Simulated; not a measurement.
# Se4Cu4, LDA +U: a self-consistent calculation at fixed positions

Program: an electronic-structure code (development build), plane waves with its own PAW datasets. The cell is a known structure type with other elements put in, then strained and with its atoms displaced. It was generated, and needn't be a real material.

## Input

Lengths are in Å, energies in eV and positions fractional. Keys for the starting density, mixing and convergence are left out.

```yaml
crystal:
  lattice:
    - [0.039036, 5.417121, 0.020623]
    - [5.123856, 0.039036, -0.078378]
    - [2.659388, 2.70757, -5.464455]
  atoms:
    - { symbol: Se, position: [0.375793, 0.357098, 0.751243] }
    - { symbol: Se, position: [0.646332, 0.128344, 0.255485] }
    - { symbol: Se, position: [0.88033, 0.891455, 0.750498] }
    - { symbol: Se, position: [0.105723, 0.621169, 0.260388] }
    - { symbol: Cu, position: [0.501822, 0.50842, 0.006897] }
    - { symbol: Cu, position: [0.256962, 0.75207, 0.490341] }
    - { symbol: Cu, position: [0.994074, 0.016087, 0.990096] }
    - { symbol: Cu, position: [0.748104, 0.244778, 0.498452] }
kpoints:
  mp_grid: { grid: [4, 4, 4], shift: [0.5, 0.0, 0.0] }
magnetization:
  spin_polarized: true
scf:
  occupations: { method: fermi_dirac }
hamiltonian:
  pseudopotentials: { kind: paw }
  xc: lda
  hubbard:
    projectors: all-electron-ortho-atomic
    sites: [{ species: Cu, l: d, u_eff: 1.65 }]
    double_counting: amf
basis:
  ecutwfc: 420
```

## Result

- Free energy: -47756.5825 eV per cell, -5969.5728 eV per atom (its zero depends on the PAW datasets)
- Energy extrapolated to zero smearing: -47756.4985 eV per cell
- Valence electrons: 140
- k-points at the start of the run: 32
- Spin: collinear, with every site's spin moment under 0.01 μB

Electrons near each atom are the smooth valence density's integral over a sphere (radii in Å: Se 1.40, Cu 1.40). The spheres may overlap, only waves up to 11 Å⁻¹ are summed, and the values aren't ionic charges.

| Atom | Electrons |
|---|---|
| Se 1 | 15.21 |
| Se 2 | 15.31 |
| Se 3 | 15.25 |
| Se 4 | 15.21 |
| Cu 5 | 18.73 |
| Cu 6 | 18.79 |
| Cu 7 | 19.08 |
| Cu 8 | 19.19 |

Long-wave Fourier components of the smooth valence density, as the integral over the cell of the density times exp(-iG·r), in electrons:

| h k l | d, Å | Re | Im |
|---|---|---|---|
| 0 0 1 | 5.434 | -1.26 | -0.85 |
| 1 0 0 | 4.863 | 1.76 | 2.97 |
| 1 0 1 | 4.832 | 2.27 | 0.58 |
| 0 1 1 | 4.687 | 2.02 | 3.10 |
| 0 1 0 | 4.581 | 2.30 | -3.23 |
| 1 1 1 | 3.750 | -0.15 | -3.50 |
| 1 -1 0 | 3.694 | -0.13 | 3.26 |
| 1 1 2 | 3.110 | 55.9 | -43.4 |
| 1 -1 -1 | 3.094 | 59.2 | -43.4 |
| 1 1 0 | 3.063 | 59.0 | 41.5 |
| 1 0 -1 | 3.022 | -1.00 | 0.94 |
| 1 -1 1 | 3.018 | 59.8 | 46.5 |
| 1 0 2 | 3.000 | -1.23 | 2.64 |
| 0 1 2 | 3.000 | -2.39 | 3.79 |

This state isn't known to be the ground state.
